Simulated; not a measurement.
# Ho2Pt6, PBE +U: a self-consistent calculation at fixed positions

Program: an electronic-structure code (development build), plane waves with its own PAW datasets. The cell matches entry 2310228 of the Crystallography Open Database, at 0.989 times its volume per atom.

## Input

Lengths are in Å, energies in eV and positions fractional. Keys for the starting density, mixing and convergence are left out.

```yaml
crystal:
  lattice:
    - [8.0872678, 0.0, 0.0]
    - [0.0, 4.0436339, 0.0]
    - [0.0, 0.0, 4.0436339]
  atoms:
    - { symbol: Ho, position: [0.0, 0.0, 0.0] }
    - { symbol: Ho, position: [0.5, 0.0, 0.0] }
    - { symbol: Pt, position: [0.0, 0.5, 0.5] }
    - { symbol: Pt, position: [0.5, 0.5, 0.5] }
    - { symbol: Pt, position: [0.25, 0.0, 0.5] }
    - { symbol: Pt, position: [0.75, 0.0, 0.5] }
    - { symbol: Pt, position: [0.25, 0.5, 0.0] }
    - { symbol: Pt, position: [0.75, 0.5, 0.0] }
kpoints:
  mp_grid: { grid: [3, 5, 5], shift: [0.5, 0.5, 0.5] }
magnetization:
  spin_polarized: true
scf:
  occupations: { method: fermi_dirac }
hamiltonian:
  pseudopotentials: { kind: paw }
  xc: pbe
  hubbard:
    projectors: all-electron-ortho-atomic
    sites: [{ species: Ho, l: f, u_eff: 2.98 }]
basis:
  ecutwfc: 420
```

## Result

- Free energy: -97783.2110 eV per cell, -12222.9014 eV per atom (its zero depends on the PAW datasets)
- Energy extrapolated to zero smearing: -97783.1158 eV per cell
- Valence electrons: 150
- k-points at the start of the run: 38 (the crystal's symmetry wasn't imposed)
- Spin: collinear
- Total spin moment of the cell: about 8.1 μB

Electrons near each atom are the smooth valence density's integral over a sphere (radii in Å: Ho 1.40, Pt 1.40). The spheres may overlap, only waves up to 11 Å⁻¹ are summed, and the values aren't ionic charges. The spin moments are the program's own, from other spheres that don't overlap.

| Atom | Electrons | Spin moment, μB |
|---|---|---|
| Ho 1 | 19.16 | 3.97 |
| Ho 2 | 19.16 | 3.97 |
| Pt 3 | 17.07 | 0.01 |
| Pt 4 | 17.07 | 0.01 |
| Pt 5 | 17.07 | 0.01 |
| Pt 6 | 17.07 | 0.01 |
| Pt 7 | 17.07 | 0.01 |
| Pt 8 | 17.07 | 0.01 |

Long-wave Fourier components of the smooth valence density, as its integral over the cell times exp(-iG·r), in electrons:

| h k l | d, Å | Re | Im |
|---|---|---|---|
| 0 0 1 | 4.044 | 5.03 | 0.00 |
| 0 1 0 | 4.044 | 5.03 | 0.00 |
| 2 0 0 | 4.044 | 5.01 | 0.00 |
| 0 1 1 | 2.859 | 5.23 | 0.00 |
| 0 1 -1 | 2.859 | 5.23 | 0.00 |
| 2 0 1 | 2.859 | 5.22 | 0.00 |
| 2 0 -1 | 2.859 | 5.22 | 0.00 |
| 2 1 0 | 2.859 | 5.22 | 0.00 |
| 2 -1 0 | 2.859 | 5.22 | 0.00 |
| 2 1 1 | 2.335 | 70.4 | 0.00 |
| 2 1 -1 | 2.335 | 70.4 | 0.00 |
| 2 -1 1 | 2.335 | 70.4 | 0.00 |
| 2 -1 -1 | 2.335 | 70.4 | 0.00 |
| 0 0 2 | 2.022 | 57.6 | 0.00 |

This state isn't known to be the ground state. An open f shell has many self-consistent states, and a run often ends in a higher one.
